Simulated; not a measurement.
# Ge2Au2Y2, PBE: a self-consistent calculation at fixed positions

Program: an electronic-structure code (development build), plane waves with its own PAW datasets. The cell matches entry 1510171 of the Crystallography Open Database, at 1.010 times its volume per atom.

## Input

Lengths are in Å, energies in eV and positions fractional. Keys for the starting density, mixing and convergence are left out.

```yaml
crystal:
  lattice:
    - [2.212521, 3.832197, 0.0]
    - [-2.212521, 3.832197, 0.0]
    - [0.0, 0.0, 7.333529]
  atoms:
    - { symbol: Ge, position: [0.3333, 0.3334, 0.825] }
    - { symbol: Ge, position: [0.6666, 0.6667, 0.325] }
    - { symbol: Au, position: [0.3333, 0.3334, 0.25] }
    - { symbol: Au, position: [0.6666, 0.6667, 0.75] }
    - { symbol: "Y", position: [0.0, 0.0, 0.0341] }
    - { symbol: "Y", position: [0.0, 0.0, 0.5341] }
kpoints:
  mp_grid: { grid: [5, 5, 3], shift: [0.0, 0.0, 0.5] }
magnetization:
  spin_polarized: false
scf:
  occupations: { method: fermi_dirac }
  lower_state_search: "off"
hamiltonian:
  pseudopotentials: { kind: paw }
  xc: pbe
basis:
  ecutwfc: 420
```

## Result

- Free energy: -42591.0849 eV per cell, -7098.5142 eV per atom (its zero depends on the PAW datasets)
- Energy extrapolated to zero smearing: -42591.0660 eV per cell
- Valence electrons: 88
- k-points at the start of the run: 24
- Spin: not polarised

Electrons near each atom are the smooth valence density's integral over a sphere (radii in Å: Ge 1.40, Au 1.40, Y 1.40). The spheres may overlap, only waves up to 11 Å⁻¹ are summed, and the values aren't ionic charges.

| Atom | Electrons |
|---|---|
| Ge 1 | 13.10 |
| Ge 2 | 13.10 |
| Au 3 | 18.06 |
| Au 4 | 18.06 |
| Y 5 | 8.87 |
| Y 6 | 8.87 |

Long-wave Fourier components of the smooth valence density, as its integral over the cell times exp(-iG·r), in electrons:

| h k l | d, Å | Re | Im |
|---|---|---|---|
| 0 1 0 | 3.832 | -11.6 | 0.01 |
| 1 0 0 | 3.832 | -11.6 | -0.01 |
| 1 1 0 | 3.832 | -11.6 | 0.00 |
| 0 0 2 | 3.667 | -28.1 | 12.1 |
| 0 1 1 | 3.396 | -6.44 | -8.19 |
| 0 1 -1 | 3.396 | 6.43 | -8.20 |
| 1 0 1 | 3.396 | -6.43 | -8.20 |
| 1 0 -1 | 3.396 | 6.44 | -8.19 |
| 1 1 1 | 3.396 | 6.43 | 8.20 |
| 1 1 -1 | 3.396 | -6.43 | 8.20 |
| 0 1 2 | 2.649 | 23.7 | -11.0 |
| 0 1 -2 | 2.649 | 23.7 | 11.0 |
| 1 0 2 | 2.649 | 23.7 | -11.0 |
| 1 0 -2 | 2.649 | 23.7 | 11.0 |

This state isn't known to be the ground state.
